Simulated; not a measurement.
# S4Li2Fe2, r2SCAN: a self-consistent calculation at fixed positions

Program: an electronic-structure code (development build), plane waves with its own PAW datasets. The cell is a known structure type with other elements put in, at an estimated volume. It was generated, and needn't be a real material.

## Input

Lengths are in Å, energies in eV and positions fractional. Keys for the starting density, mixing and convergence are left out.

```yaml
crystal:
  lattice:
    - [3.36721082, 0.0, 0.0]
    - [-1.68360541, 2.91609018, 0.0]
    - [-3.36721082, 1.94406012, 12.51591109]
  atoms:
    - { symbol: S, position: [0.264, 0.736, 0.396] }
    - { symbol: S, position: [0.264, 0.736, 0.896] }
    - { symbol: S, position: [0.736, 0.264, 0.104] }
    - { symbol: S, position: [0.736, 0.264, 0.604] }
    - { symbol: Li, position: [0.5, 0.5, 0.25] }
    - { symbol: Li, position: [0.5, 0.5, 0.75] }
    - { symbol: Fe, position: [0.0, 0.0, 0.0], spin: 4.0 }
    - { symbol: Fe, position: [0.0, 0.0, 0.5], spin: -4.0 }
kpoints:
  mp_grid: { grid: [6, 6, 2], shift: [0.0, 0.0, 0.5] }
magnetization:
  spin_polarized: true
scf:
  occupations: { method: fermi_dirac }
hamiltonian:
  pseudopotentials: { kind: paw }
  xc: r2scan
basis:
  ecutwfc: 500
```

## Result

- Free energy: -13011.4776 eV per cell, -1626.4347 eV per atom (its zero depends on the PAW datasets)
- Energy extrapolated to zero smearing: -13011.4258 eV per cell
- Valence electrons: 62
- k-points at the start of the run: 21
- Spin: collinear
- Total spin moment of the cell: about 0.0 μB

Electrons near each atom are the smooth valence density's integral over a sphere (radii in Å: S 1.32, Li 1.40, Fe 1.40). The spheres may overlap, only waves up to 11 Å⁻¹ are summed, and the values aren't ionic charges. The spin moments are the program's own, from other spheres that don't overlap.

| Atom | Electrons | Spin moment, μB |
|---|---|---|
| S 1 | 5.52 | -0.14 |
| S 2 | 5.52 | 0.14 |
| S 3 | 5.52 | 0.14 |
| S 4 | 5.52 | -0.14 |
| Li 5 | 2.61 | 0.00 |
| Li 6 | 2.61 | 0.00 |
| Fe 7 | 15.75 | 3.38 |
| Fe 8 | 15.75 | -3.38 |

Long-wave Fourier components of the smooth valence density, as the integral over the cell of the density times exp(-iG·r), in electrons:

| h k l | d, Å | Re | Im |
|---|---|---|---|
| 0 0 2 | 6.258 | 29.2 | 0.00 |
| 0 0 4 | 3.129 | 17.0 | 0.00 |
| 0 1 0 | 2.881 | 17.7 | 0.00 |
| 1 0 0 | 2.881 | 17.7 | 0.00 |
| 1 -1 -2 | 2.881 | 17.7 | 0.00 |
| 0 1 2 | 2.785 | 16.0 | 0.00 |
| 1 0 -2 | 2.785 | 16.0 | 0.00 |
| 1 -1 0 | 2.785 | 16.0 | 0.00 |
| 0 1 -2 | 2.477 | 29.9 | 0.00 |
| 1 0 2 | 2.477 | 29.9 | 0.00 |
| 1 -1 -4 | 2.477 | 29.9 | 0.00 |
| 0 1 4 | 2.303 | 13.3 | 0.00 |
| 1 0 -4 | 2.303 | 13.3 | 0.00 |
| 1 -1 2 | 2.303 | 13.3 | 0.00 |

This state isn't known to be the ground state.
